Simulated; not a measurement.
# PbCu, PBE: a self-consistent calculation at fixed positions

Program: an electronic-structure code (development build), plane waves with its own PAW datasets. The cell is a known structure type with other elements put in, then strained and with its atoms displaced. It was generated, and needn't be a real material.

## Input

Lengths are in Å, energies in eV and positions fractional. Keys for the starting density, mixing and convergence are left out.

```yaml
crystal:
  lattice:
    - [3.337361, -0.028909, 0.022919]
    - [-0.028909, 3.517762, 0.020437]
    - [0.022919, 0.020437, 3.470715]
  atoms:
    - { symbol: Pb, position: [0.921133, 0.935892, 0.960166] }
    - { symbol: Cu, position: [0.562497, 0.587921, 0.52044] }
kpoints:
  mp_grid: { grid: [5, 5, 5], shift: [0.0, 0.5, 0.5] }
magnetization:
  spin_polarized: false
scf:
  occupations: { method: fermi_dirac, width: 0.0781 }
  lower_state_search: "off"
hamiltonian:
  pseudopotentials: { kind: paw }
  xc: pbe
basis:
  ecutwfc: 420
```

## Result

- Free energy: -18530.2506 eV per cell, -9265.1253 eV per atom (its zero depends on the PAW datasets)
- Energy extrapolated to zero smearing: -18530.2450 eV per cell
- Valence electrons: 33
- k-points at the start of the run: 63
- Spin: not polarised

Electrons near each atom are the smooth valence density's integral over a sphere (radii in Å: Pb 1.40, Cu 1.40). The spheres may overlap, only waves up to 11 Å⁻¹ are summed, and the values aren't ionic charges.

| Atom | Electrons |
|---|---|
| Pb 1 | 12.21 |
| Cu 2 | 18.62 |

Long-wave Fourier components of the smooth valence density, as its integral over the cell times exp(-iG·r), in electrons:

| h k l | d, Å | Re | Im |
|---|---|---|---|
| 0 1 0 | 3.517 | -5.22 | 11.6 |
| 0 0 1 | 3.470 | -7.02 | 4.12 |
| 1 0 0 | 3.337 | -6.74 | 9.81 |
| 0 1 1 | 2.485 | 14.9 | -4.76 |
| 0 1 -1 | 2.456 | 17.7 | -4.53 |
| 1 -1 0 | 2.442 | 18.7 | 2.63 |
| 1 0 1 | 2.422 | 15.5 | -2.64 |
| 1 1 0 | 2.400 | 11.0 | -6.12 |
| 1 0 -1 | 2.389 | 17.9 | -2.02 |
| 1 -1 1 | 1.998 | -7.36 | 1.08 |
| 1 -1 -1 | 1.995 | -6.70 | -3.90 |
| 1 1 1 | 1.991 | -3.62 | 13.8 |
| 1 1 -1 | 1.958 | -4.37 | 10.6 |
| 0 2 0 | 1.759 | 6.84 | -6.73 |

This state isn't known to be the ground state.
